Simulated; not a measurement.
# K3Br3, r2SCAN: a self-consistent calculation at fixed positions

Program: an electronic-structure code (development build), plane waves with its own PAW datasets. The cell is strained, with displaced atoms. It was generated, and needn't be a real material.

## Input

Lengths are in Å, energies in eV and positions fractional. Keys for the starting density, mixing and convergence are left out.

```yaml
crystal:
  lattice:
    - [2.369559, 4.037436, -0.018701]
    - [-4.681236, -0.03343, 0.056093]
    - [-0.154139, 0.029653, 12.55064]
  atoms:
    - { symbol: K, position: [0.98839, 0.96074, 0.43727] }
    - { symbol: K, position: [0.948488, 0.983783, 0.768278] }
    - { symbol: K, position: [0.002517, 0.008472, 0.085396] }
    - { symbol: Br, position: [0.642304, 0.263267, 0.606923] }
    - { symbol: Br, position: [0.709721, 0.297973, 0.936411] }
    - { symbol: Br, position: [0.643213, 0.313581, 0.262734] }
kpoints:
  mp_grid: { grid: [5, 5, 2], shift: [0.5, 0.0, 0.5] }
magnetization:
  spin_polarized: false
scf:
  occupations: { method: fermi_dirac, width: 0.0504 }
  lower_state_search: "off"
hamiltonian:
  pseudopotentials: { kind: paw }
  xc: r2scan
total_charge: -2
basis:
  ecutwfc: 500
```

## Result

- Free energy: -13005.7679 eV per cell, -2167.6280 eV per atom (its zero depends on the PAW datasets)
- Energy extrapolated to zero smearing: -13005.7497 eV per cell
- Valence electrons: 50
- k-points at the start of the run: 25
- Spin: not polarised

Electrons near each atom are the smooth valence density's integral over a sphere (radii in Å: K 1.40, Br 1.40). The spheres may overlap, only waves up to 11 Å⁻¹ are summed, and the values aren't ionic charges.

| Atom | Electrons |
|---|---|
| K 1 | 7.86 |
| K 2 | 7.88 |
| K 3 | 7.88 |
| Br 4 | 6.17 |
| Br 5 | 6.19 |
| Br 6 | 6.15 |

Long-wave Fourier components of the smooth valence density, as its integral over the cell times exp(-iG·r), in electrons:

| h k l | d, Å | Re | Im |
|---|---|---|---|
| 0 0 1 | 12.548 | 0.82 | 0.94 |
| 0 0 2 | 6.274 | 1.19 | -0.11 |
| 0 0 3 | 4.183 | -0.10 | -5.45 |
| 1 -1 0 | 4.070 | 9.21 | -8.55 |
| 1 0 0 | 4.020 | 11.5 | 13.2 |
| 0 1 0 | 4.019 | 14.8 | -10.6 |
| 1 -1 -1 | 3.893 | 2.28 | 2.65 |
| 0 1 1 | 3.854 | -0.17 | -0.11 |
| 1 -1 1 | 3.851 | -3.01 | 1.03 |
| 1 0 1 | 3.834 | -0.53 | 1.50 |
| 1 0 -1 | 3.823 | 3.67 | -0.19 |
| 0 1 -1 | 3.802 | -0.34 | -3.20 |
| 1 -1 -2 | 3.444 | 0.19 | -0.81 |
| 0 1 2 | 3.421 | -0.24 | -0.17 |

This state isn't known to be the ground state.
